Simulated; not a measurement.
# Sr2Zn4, PBE: a self-consistent calculation at fixed positions

Program: an electronic-structure code (development build), plane waves with its own PAW datasets. The cell is a known structure type with other elements put in, then strained and with its atoms displaced. It was generated, and needn't be a real material.

## Input

Lengths are in Å, energies in eV and positions fractional. Keys for the starting density, mixing and convergence are left out.

```yaml
crystal:
  lattice:
    - [-2.228394, 3.660899, 3.744607]
    - [4.550912, 0.029861, 0.027904]
    - [2.275784, 3.650918, -3.706854]
  atoms:
    - { symbol: Sr, position: [0.310338, 0.043529, 0.187592] }
    - { symbol: Sr, position: [0.701666, 0.951651, 0.796229] }
    - { symbol: Zn, position: [0.899267, 0.361293, 0.212384] }
    - { symbol: Zn, position: [0.273362, 0.347609, 0.610238] }
    - { symbol: Zn, position: [0.127931, 0.667897, 0.781053] }
    - { symbol: Zn, position: [0.715473, 0.642863, 0.40631] }
kpoints:
  mp_grid: { grid: [4, 5, 4], shift: [0.5, 0.0, 0.0] }
magnetization:
  spin_polarized: false
scf:
  occupations: { method: fermi_dirac }
  lower_state_search: "off"
hamiltonian:
  pseudopotentials: { kind: paw }
  xc: pbe
basis:
  ecutwfc: 420
```

## Result

- Free energy: -20365.4440 eV per cell, -3394.2407 eV per atom (its zero depends on the PAW datasets)
- Energy extrapolated to zero smearing: -20365.3822 eV per cell
- Valence electrons: 68
- k-points at the start of the run: 40
- Spin: not polarised

Electrons near each atom are the smooth valence density's integral over a sphere (radii in Å: Sr 1.40, Zn 1.40). The spheres may overlap, only waves up to 11 Å⁻¹ are summed, and the values aren't ionic charges.

| Atom | Electrons |
|---|---|
| Sr 1 | 8.16 |
| Sr 2 | 8.17 |
| Zn 3 | 11.29 |
| Zn 4 | 11.35 |
| Zn 5 | 11.35 |
| Zn 6 | 11.28 |

Long-wave Fourier components of the smooth valence density, as its integral over the cell times exp(-iG·r), in electrons:

| h k l | d, Å | Re | Im |
|---|---|---|---|
| 1 0 0 | 5.255 | 7.07 | -1.31 |
| 0 0 1 | 5.201 | -7.44 | 1.24 |
| 0 1 0 | 3.909 | -10.8 | 0.84 |
| 0 1 1 | 3.886 | 1.32 | 0.90 |
| 1 -1 -1 | 3.866 | -6.11 | -1.53 |
| 1 -1 0 | 3.841 | -2.05 | 0.01 |
| 1 0 -1 | 3.739 | -8.32 | -0.57 |
| 1 0 1 | 3.655 | 17.3 | -1.36 |
| 1 1 0 | 2.716 | -13.8 | -0.91 |
| 1 1 1 | 2.692 | -20.8 | 2.15 |
| 0 1 -1 | 2.686 | 15.3 | -1.37 |
| 1 -1 -2 | 2.673 | 14.8 | -1.54 |
| 2 -1 -1 | 2.673 | -13.7 | -0.81 |
| 0 1 2 | 2.664 | -19.2 | 0.12 |

This state isn't known to be the ground state.
